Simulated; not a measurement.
# Co10Dy2, PBEsol: a self-consistent calculation at fixed positions

Program: an electronic-structure code (development build), plane waves with its own PAW datasets. The cell is strained, with displaced atoms. It was generated, and needn't be a real material.

## Input

Lengths are in Å, energies in eV and positions fractional. Keys for the starting density, mixing and convergence are left out.

```yaml
crystal:
  lattice:
    - [4.953953, 0.012923, 0.020731]
    - [-2.448821, 4.270982, 4.020939]
    - [2.482748, -4.273347, 4.044173]
  atoms:
    - { symbol: Co, position: [0.483356, 0.243387, 0.247904] }
    - { symbol: Co, position: [0.50312, 0.739828, 0.752365] }
    - { symbol: Co, position: [0.485079, 0.490847, 0.993713] }
    - { symbol: Co, position: [0.490572, 0.002361, 0.493324] }
    - { symbol: Co, position: [0.010122, 0.494839, 0.998544] }
    - { symbol: Co, position: [0.012982, 0.003541, 0.500624] }
    - { symbol: Co, position: [0.332105, 0.830034, 0.155767] }
    - { symbol: Co, position: [0.318172, 0.314388, 0.666636] }
    - { symbol: Co, position: [0.673132, 0.668996, 0.337459] }
    - { symbol: Co, position: [0.646837, 0.161168, 0.834307] }
    - { symbol: Dy, position: [0.000863, 0.006699, 0.002526] }
    - { symbol: Dy, position: [0.984691, 0.485921, 0.498217] }
kpoints:
  mp_grid: { grid: [4, 3, 3], shift: [0.0, 0.0, 0.0] }
magnetization:
  spin_polarized: false
scf:
  occupations: { method: tetrahedron }
  lower_state_search: "off"
hamiltonian:
  pseudopotentials: { kind: paw }
  xc: pbesol
basis:
  ecutwfc: 420
```

## Result

- Free energy: -71913.0007 eV per cell, -5992.7501 eV per atom (its zero depends on the PAW datasets)
- Valence electrons: 210
- k-points at the start of the run: 19
- Spin: not polarised

Electrons near each atom are the smooth valence density's integral over a sphere (radii in Å: Co 1.39, Dy 1.40). The spheres may overlap, only waves up to 11 Å⁻¹ are summed, and the values aren't ionic charges.

| Atom | Electrons |
|---|---|
| Co 1 | 16.89 |
| Co 2 | 16.84 |
| Co 3 | 16.89 |
| Co 4 | 16.87 |
| Co 5 | 16.84 |
| Co 6 | 16.88 |
| Co 7 | 16.83 |
| Co 8 | 16.91 |
| Co 9 | 16.73 |
| Co 10 | 16.81 |
| Dy 11 | 17.94 |
| Dy 12 | 17.91 |

Long-wave Fourier components of the smooth valence density, as its integral over the cell times exp(-iG·r), in electrons:

| h k l | d, Å | Re | Im |
|---|---|---|---|
| 0 0 1 | 5.871 | 1.08 | 0.42 |
| 0 1 0 | 5.867 | 1.77 | -4.55 |
| 1 0 0 | 4.297 | -26.6 | -5.57 |
| 0 1 -1 | 4.279 | -27.2 | 1.86 |
| 1 -1 1 | 4.277 | -26.9 | 5.49 |
| 1 0 1 | 4.237 | -1.98 | -4.50 |
| 1 -1 0 | 4.205 | 2.23 | -1.43 |
| 0 1 1 | 4.032 | 1.63 | -0.04 |
| 1 1 0 | 3.017 | -5.56 | -2.81 |
| 1 0 -1 | 3.006 | -2.05 | -1.49 |
| 1 -1 2 | 3.004 | -2.42 | 1.15 |
| 1 -2 1 | 2.992 | 1.36 | 3.71 |
| 1 1 1 | 2.951 | 27.2 | 6.84 |
| 1 0 2 | 2.945 | 22.7 | -5.27 |

This state isn't known to be the ground state.
